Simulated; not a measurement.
# Co, a composed functional: a self-consistent calculation at fixed positions

Program: an electronic-structure code (development build), plane waves with its own PAW datasets. The system is an isolated atom, molecule or cluster in a periodic box.

## Input

Lengths are in Å, energies in eV and positions fractional. Keys for the starting density, mixing and convergence are left out.

```yaml
crystal:
  lattice:
    - [9.662828, 0.0, 0.0]
    - [0.0, 9.662828, 0.0]
    - [0.0, 0.0, 9.662828]
  atoms:
    - { symbol: Co, position: [0.5, 0.5, 0.5], spin: 3.0 }
kpoints:
  mp_grid: { grid: [1, 1, 1], shift: [0.0, 0.0, 0.0] }
magnetization:
  spin_polarized: true
scf:
  occupations: { method: fermi_dirac, width: 0.0161 }
hamiltonian:
  pseudopotentials: { kind: paw }
  xc: { exchange: r2scan, correlation: pbesol }
basis:
  ecutwfc: 500
```

## Result

- Free energy: -5130.9556 eV per cell, -5130.9556 eV per atom (its zero depends on the PAW datasets)
- Energy extrapolated to zero smearing: -5130.9556 eV per cell
- Valence electrons: 17
- k-points at the start of the run: 1 (the crystal's symmetry wasn't imposed)
- Spin: collinear
- Total spin moment of the cell: about 3.0 μB

Electrons near each atom are the smooth valence density's integral over a sphere (radii in Å: Co 1.39). The spheres may overlap, only waves up to 11 Å⁻¹ are summed, and the values aren't ionic charges. The spin moments are the program's own, from other spheres that don't overlap.

| Atom | Electrons | Spin moment, μB |
|---|---|---|
| Co 1 | 15.73 | 3.00 |

Long-wave Fourier components of the smooth valence density, as its integral over the cell times exp(-iG·r), in electrons:

| h k l | d, Å | Re | Im |
|---|---|---|---|
| 0 0 1 | 9.663 | -16.4 | 0.00 |
| 0 1 0 | 9.663 | -16.4 | 0.00 |
| 1 0 0 | 9.663 | -16.4 | 0.00 |
| 0 1 1 | 6.833 | 15.9 | 0.00 |
| 0 1 -1 | 6.833 | 15.8 | 0.00 |
| 1 0 1 | 6.833 | 15.9 | 0.00 |
| 1 0 -1 | 6.833 | 15.8 | 0.00 |
| 1 1 0 | 6.833 | 15.9 | 0.00 |
| 1 -1 0 | 6.833 | 15.8 | 0.00 |
| 1 1 1 | 5.579 | -15.4 | 0.00 |
| 1 1 -1 | 5.579 | -15.2 | 0.00 |
| 1 -1 1 | 5.579 | -15.2 | 0.00 |
| 1 -1 -1 | 5.579 | -15.2 | 0.00 |
| 0 0 2 | 4.831 | 14.8 | 0.00 |

This state isn't known to be the ground state.
